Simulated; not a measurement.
# Sb4V2O10, revPBE: a self-consistent calculation at fixed positions

Program: an electronic-structure code (development build), plane waves with its own PAW datasets. The cell matches entry 9004154 of the Crystallography Open Database, at 1.000 times its volume per atom.

## Input

Lengths are in Å, energies in eV and positions fractional. Keys for the starting density, mixing and convergence are left out.

```yaml
crystal:
  lattice:
    - [8.9945, 2.3962, 0.0]
    - [8.9945, -2.3962, 0.0]
    - [0.4937, 0.0, -5.4778]
  atoms:
    - { symbol: Sb, position: [0.88154, 0.44098, 0.8486] }
    - { symbol: Sb, position: [0.55902, 0.11846, 0.6514] }
    - { symbol: Sb, position: [0.11846, 0.55902, 0.1514] }
    - { symbol: Sb, position: [0.44098, 0.88154, 0.3486] }
    - { symbol: V, position: [0.37157, 0.62843, 0.75] }
    - { symbol: V, position: [0.62843, 0.37157, 0.25] }
    - { symbol: O, position: [0.0412, 0.9588, 0.75] }
    - { symbol: O, position: [0.9588, 0.0412, 0.25] }
    - { symbol: O, position: [0.5673, 0.5761, 0.978] }
    - { symbol: O, position: [0.4239, 0.4327, 0.522] }
    - { symbol: O, position: [0.4327, 0.4239, 0.022] }
    - { symbol: O, position: [0.5761, 0.5673, 0.478] }
    - { symbol: O, position: [0.6204, 0.792, 0.6488] }
    - { symbol: O, position: [0.208, 0.3796, 0.8512] }
    - { symbol: O, position: [0.3796, 0.208, 0.3512] }
    - { symbol: O, position: [0.792, 0.6204, 0.1488] }
kpoints:
  mp_grid: { grid: [4, 4, 4], shift: [0.5, 0.5, 0.0] }
magnetization:
  spin_polarized: false
scf:
  occupations: { method: fermi_dirac }
  lower_state_search: "off"
hamiltonian:
  pseudopotentials: { kind: paw }
  xc: revpbe
basis:
  ecutwfc: 420
```

## Result

- Free energy: -37482.3576 eV per cell, -2342.6474 eV per atom (its zero depends on the PAW datasets)
- Energy extrapolated to zero smearing: -37482.2846 eV per cell
- Valence electrons: 146
- k-points at the start of the run: 22
- Spin: not polarised

Electrons near each atom are the smooth valence density's integral over a sphere (radii in Å: Sb 1.40, V 1.40, O 0.95). The spheres may overlap, only waves up to 11 Å⁻¹ are summed, and the values aren't ionic charges.

| Atom | Electrons |
|---|---|
| Sb 1 | 13.35 |
| Sb 2 | 13.35 |
| Sb 3 | 13.35 |
| Sb 4 | 13.35 |
| V 5 | 13.88 |
| V 6 | 13.88 |
| O 7 | 5.74 |
| O 8 | 5.74 |
| O 9 | 5.78 |
| O 10 | 5.78 |
| O 11 | 5.78 |
| O 12 | 5.78 |
| O 13 | 5.76 |
| O 14 | 5.76 |
| O 15 | 5.76 |
| O 16 | 5.76 |

Long-wave Fourier components of the smooth valence density, as its integral over the cell times exp(-iG·r), in electrons:

| h k l | d, Å | Re | Im |
|---|---|---|---|
| 1 1 0 | 8.958 | 6.26 | 0.00 |
| 0 1 0 | 4.630 | -32.5 | 0.00 |
| 1 0 0 | 4.630 | -32.5 | 0.00 |
| 2 2 0 | 4.479 | 8.13 | 0.00 |
| 1 2 0 | 3.738 | 12.2 | 0.00 |
| 2 1 0 | 3.738 | 12.2 | 0.00 |
| 0 1 1 | 3.577 | -26.0 | 0.00 |
| 1 0 1 | 3.577 | 26.0 | 0.00 |
| 0 1 -1 | 3.496 | -23.0 | 0.00 |
| 1 0 -1 | 3.496 | 23.0 | 0.00 |
| 1 2 1 | 3.171 | -36.2 | 0.00 |
| 2 1 1 | 3.171 | 36.2 | 0.00 |
| 1 2 -1 | 3.010 | 39.1 | 0.00 |
| 2 1 -1 | 3.010 | -39.1 | 0.00 |

This state isn't known to be the ground state.
